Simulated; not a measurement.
# W2BiCuO8, PBEsol +U: a self-consistent calculation at fixed positions

Program: an electronic-structure code (development build), plane waves with its own PAW datasets. The cell is a slab in vacuum. It was generated, and needn't be a real material.

## Input

Lengths are in Å, energies in eV and positions fractional. Keys for the starting density, mixing and convergence are left out.

```yaml
crystal:
  lattice:
    - [5.091531, 0.0, 0.0]
    - [-0.162774, 6.088807, 0.0]
    - [0.0, 0.0, 20.96358622]
  atoms:
    - { symbol: W, position: [0.090455, 0.815776, 0.53345199], spin: 1.0 }
    - { symbol: W, position: [0.593407, 0.155938, 0.52632245], spin: 1.0 }
    - { symbol: Bi, position: [0.581607, 0.65978, 0.40551933], spin: 0.0 }
    - { symbol: Cu, position: [0.089718, 0.162016, 0.40546498], spin: 1.0 }
    - { symbol: O, position: [0.78361, 0.858899, 0.57960663], spin: 0.0 }
    - { symbol: O, position: [0.189099, 0.63026, 0.59453502], spin: 0.0 }
    - { symbol: O, position: [0.922306, 0.647338, 0.47440771], spin: 0.0 }
    - { symbol: O, position: [0.897231, 0.054203, 0.47950986], spin: 0.0 }
    - { symbol: O, position: [0.45912, 0.357417, 0.47480361], spin: 0.0 }
    - { symbol: O, position: [0.698015, 0.345763, 0.58646764], spin: 0.0 }
    - { symbol: O, position: [0.392206, 0.888411, 0.48363442], spin: 0.0 }
    - { symbol: O, position: [0.282935, 0.076851, 0.57994574], spin: 0.0 }
kpoints:
  mp_grid: { grid: [4, 3, 1], shift: [0.0, 0.5, 0.0] }
magnetization:
  spin_polarized: true
scf:
  occupations: { method: fermi_dirac }
hamiltonian:
  pseudopotentials: { kind: paw }
  xc: pbesol
  hubbard:
    projectors: all-electron-ortho-atomic
    sites: [{ species: Cu, l: d, u_eff: 2.08 }]
efield:
  axis: 3
  dipole_correction: true
basis:
  ecutwfc: 420
```

## Result

- Free energy: -43822.7983 eV per cell, -3651.8999 eV per atom (its zero depends on the PAW datasets)
- Energy extrapolated to zero smearing: -43822.7202 eV per cell
- Valence electrons: 110
- k-points at the start of the run: 7
- Spin: collinear
- Total spin moment of the cell: about 0.1 μB

Electrons near each atom are the smooth valence density's integral over a sphere (radii in Å: W 1.40, Bi 1.40, Cu 1.40, O 0.95). The spheres may overlap, only waves up to 11 Å⁻¹ are summed, and the values aren't ionic charges. The spin moments are the program's own, from other spheres that don't overlap.

| Atom | Electrons | Spin moment, μB |
|---|---|---|
| W 1 | 13.81 | -0.01 |
| W 2 | 13.48 | 0.00 |
| Bi 3 | 12.54 | -0.01 |
| Cu 4 | 18.18 | 0.00 |
| O 5 | 5.58 | 0.10 |
| O 6 | 5.55 | 0.09 |
| O 7 | 5.70 | 0.00 |
| O 8 | 5.74 | 0.01 |
| O 9 | 5.69 | 0.00 |
| O 10 | 5.56 | 0.01 |
| O 11 | 5.74 | 0.00 |
| O 12 | 5.58 | 0.01 |

Eigenvalues of the Hubbard occupation matrices (spin up; spin down):

- Cu 4 3d: 0.95 0.99 0.99 1.00 1.00; 0.95 0.99 0.99 1.00 1.00

Long-wave Fourier components of the smooth valence density, as the integral over the cell of the density times exp(-iG·r), in electrons:

| h k l | d, Å | Re | Im |
|---|---|---|---|
| 0 0 1 | 20.964 | -99.0 | -4.54 |
| 0 0 2 | 10.482 | 70.2 | 6.18 |
| 0 0 3 | 6.988 | -33.9 | -3.85 |
| 0 1 0 | 6.089 | 17.8 | -0.64 |
| 0 1 1 | 5.847 | -20.9 | 0.93 |
| 0 1 -1 | 5.847 | -13.2 | -0.41 |
| 0 1 2 | 5.265 | 21.4 | -0.89 |
| 0 1 -2 | 5.265 | 8.51 | 2.59 |
| 0 0 4 | 5.241 | 1.90 | -1.25 |
| 1 0 0 | 5.090 | 4.65 | -2.18 |
| 1 0 1 | 4.946 | -5.03 | -0.54 |
| 1 0 -1 | 4.946 | -2.43 | 3.47 |
| 0 1 3 | 4.591 | -18.7 | 0.97 |
| 0 1 -3 | 4.591 | -4.70 | -5.89 |

This state isn't known to be the ground state.
